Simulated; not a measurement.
# Rh2Al2, r2SCAN: a self-consistent calculation at fixed positions

Program: an electronic-structure code (development build), plane waves with its own PAW datasets. The cell is a crystal's, with a point defect. It was generated, and needn't be a real material.

## Input

Lengths are in Å, energies in eV and positions fractional. Keys for the starting density, mixing and convergence are left out.

```yaml
crystal:
  lattice:
    - [-0.040788, 3.019148, 2.996827]
    - [3.001261, -0.020764, 2.976803]
    - [3.011425, 3.00929, -0.030929]
  atoms:
    - { symbol: Rh, position: [0.518791, 0.50324, 0.498858] }
    - { symbol: Al, position: [0.202982, 0.265833, 0.261276] }
    - { symbol: Al, position: [0.716844, 0.752434, 0.722669] }
    - { symbol: Rh, position: [0.005016, 0.964879, 0.011708] }
kpoints:
  mp_grid: { grid: [5, 5, 5], shift: [0.5, 0.5, 0.5] }
magnetization:
  spin_polarized: false
scf:
  occupations: { method: fermi_dirac }
  lower_state_search: "off"
hamiltonian:
  pseudopotentials: { kind: paw }
  xc: r2scan
basis:
  ecutwfc: 500
```

## Result

- Free energy: -13915.4769 eV per cell, -3478.8692 eV per atom (its zero depends on the PAW datasets)
- Energy extrapolated to zero smearing: -13915.4555 eV per cell
- Valence electrons: 40
- k-points at the start of the run: 63
- Spin: not polarised

Electrons near each atom are the smooth valence density's integral over a sphere (radii in Å: Rh 1.40, Al 1.40). The spheres may overlap, only waves up to 11 Å⁻¹ are summed, and the values aren't ionic charges.

| Atom | Electrons |
|---|---|
| Rh 1 | 16.55 |
| Al 2 | 2.53 |
| Al 3 | 2.57 |
| Rh 4 | 16.52 |

Long-wave Fourier components of the smooth valence density, as its integral over the cell times exp(-iG·r), in electrons:

| h k l | d, Å | Re | Im |
|---|---|---|---|
| 1 0 0 | 3.512 | 0.16 | 1.08 |
| 0 0 1 | 3.497 | -0.26 | -0.99 |
| 0 1 0 | 3.481 | -0.38 | 2.91 |
| 1 1 1 | 3.449 | 0.23 | 3.03 |
| 0 1 1 | 3.026 | 20.5 | 1.47 |
| 1 0 1 | 3.025 | 20.5 | -2.77 |
| 1 1 0 | 3.002 | 20.2 | 0.29 |
| 1 -1 0 | 2.150 | 14.3 | -2.60 |
| 1 0 -1 | 2.150 | 14.5 | -0.64 |
| 0 1 -1 | 2.135 | 14.1 | 1.93 |
| 1 1 2 | 2.128 | 14.3 | -0.65 |
| 2 1 1 | 2.127 | 14.1 | -1.26 |
| 1 2 1 | 2.113 | 13.7 | 1.25 |
| 1 -1 -1 | 1.837 | -0.02 | -0.44 |

This state isn't known to be the ground state.
